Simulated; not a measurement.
# Cl8SbI3, r2SCAN with spin-orbit coupling: a self-consistent calculation at fixed positions

Program: an electronic-structure code (development build), plane waves with its own PAW datasets. The cell is strained, with displaced atoms. It was generated, and needn't be a real material.

## Input

Lengths are in Å, energies in eV and positions fractional. Keys for the starting density, mixing and convergence are left out.

```yaml
crystal:
  lattice:
    - [7.202932, 0.09284, 0.033703]
    - [1.150306, 6.953311, -0.013644]
    - [1.025734, 0.071295, 7.762402]
  atoms:
    - { symbol: Cl, position: [0.498937, 0.248178, 0.922125] }
    - { symbol: Cl, position: [0.466187, 0.754362, 0.095409] }
    - { symbol: Cl, position: [0.820958, 0.23874, 0.476328] }
    - { symbol: Cl, position: [0.164086, 0.771165, 0.510721] }
    - { symbol: Cl, position: [0.683596, 0.702271, 0.452017] }
    - { symbol: Cl, position: [0.289769, 0.266702, 0.56781] }
    - { symbol: Sb, position: [0.009592, 0.498009, 0.499749] }
    - { symbol: I, position: [0.971433, 0.012165, 0.002153] }
    - { symbol: I, position: [0.660431, 0.248134, 0.181241] }
    - { symbol: I, position: [0.302618, 0.769297, 0.846775] }
    - { symbol: Cl, position: [0.114916, 0.510247, 0.214069] }
    - { symbol: Cl, position: [0.872123, 0.52794, 0.828189] }
kpoints:
  mp_grid: { grid: [3, 3, 3], shift: [0.5, 0.5, 0.5] }
magnetization:
  noncollinear: true
  spin_orbit: true
scf:
  occupations: { method: fermi_dirac, width: 0.0926 }
hamiltonian:
  pseudopotentials: { kind: paw_fr }
  xc: r2scan
basis:
  ecutwfc: 500
```

## Result

- Free energy: -37707.1798 eV per cell, -3142.2650 eV per atom (its zero depends on the PAW datasets)
- Energy extrapolated to zero smearing: -37707.1727 eV per cell
- Valence electrons: 122
- k-points at the start of the run: 14
- Spin: spinor wavefunctions, with every site's spin moment under 0.01 μB

Electrons near each atom are the smooth valence density's integral over a sphere (radii in Å: Cl 1.28, Sb 1.40, I 1.40). The spheres may overlap, only waves up to 11 Å⁻¹ are summed, and the values aren't ionic charges.

| Atom | Electrons |
|---|---|
| Cl 1 | 6.12 |
| Cl 2 | 6.14 |
| Cl 3 | 6.18 |
| Cl 4 | 6.20 |
| Cl 5 | 6.14 |
| Cl 6 | 6.15 |
| Sb 7 | 13.00 |
| I 8 | 15.02 |
| I 9 | 14.93 |
| I 10 | 14.94 |
| Cl 11 | 6.26 |
| Cl 12 | 6.11 |

Long-wave Fourier components of the smooth valence density, as its integral over the cell times exp(-iG·r), in electrons:

| h k l | d, Å | Re | Im |
|---|---|---|---|
| 0 0 1 | 7.758 | 8.22 | -2.46 |
| 1 0 0 | 7.028 | 13.5 | -0.53 |
| 0 1 0 | 6.938 | -9.17 | -0.20 |
| 1 0 1 | 5.591 | 6.15 | 3.11 |
| 1 1 0 | 5.432 | 19.3 | 2.67 |
| 0 1 1 | 5.184 | 8.34 | 2.95 |
| 0 1 -1 | 5.159 | 39.8 | -0.54 |
| 1 0 -1 | 4.895 | -29.6 | -1.95 |
| 1 1 1 | 4.690 | 42.6 | -0.72 |
| 1 -1 0 | 4.558 | -28.5 | -2.08 |
| 1 1 -1 | 4.243 | 21.4 | 3.96 |
| 1 -1 1 | 4.080 | 11.3 | 2.57 |
| 0 0 2 | 3.879 | 23.6 | 3.20 |
| 1 -1 -1 | 3.794 | 3.08 | -1.95 |

This state isn't known to be the ground state.
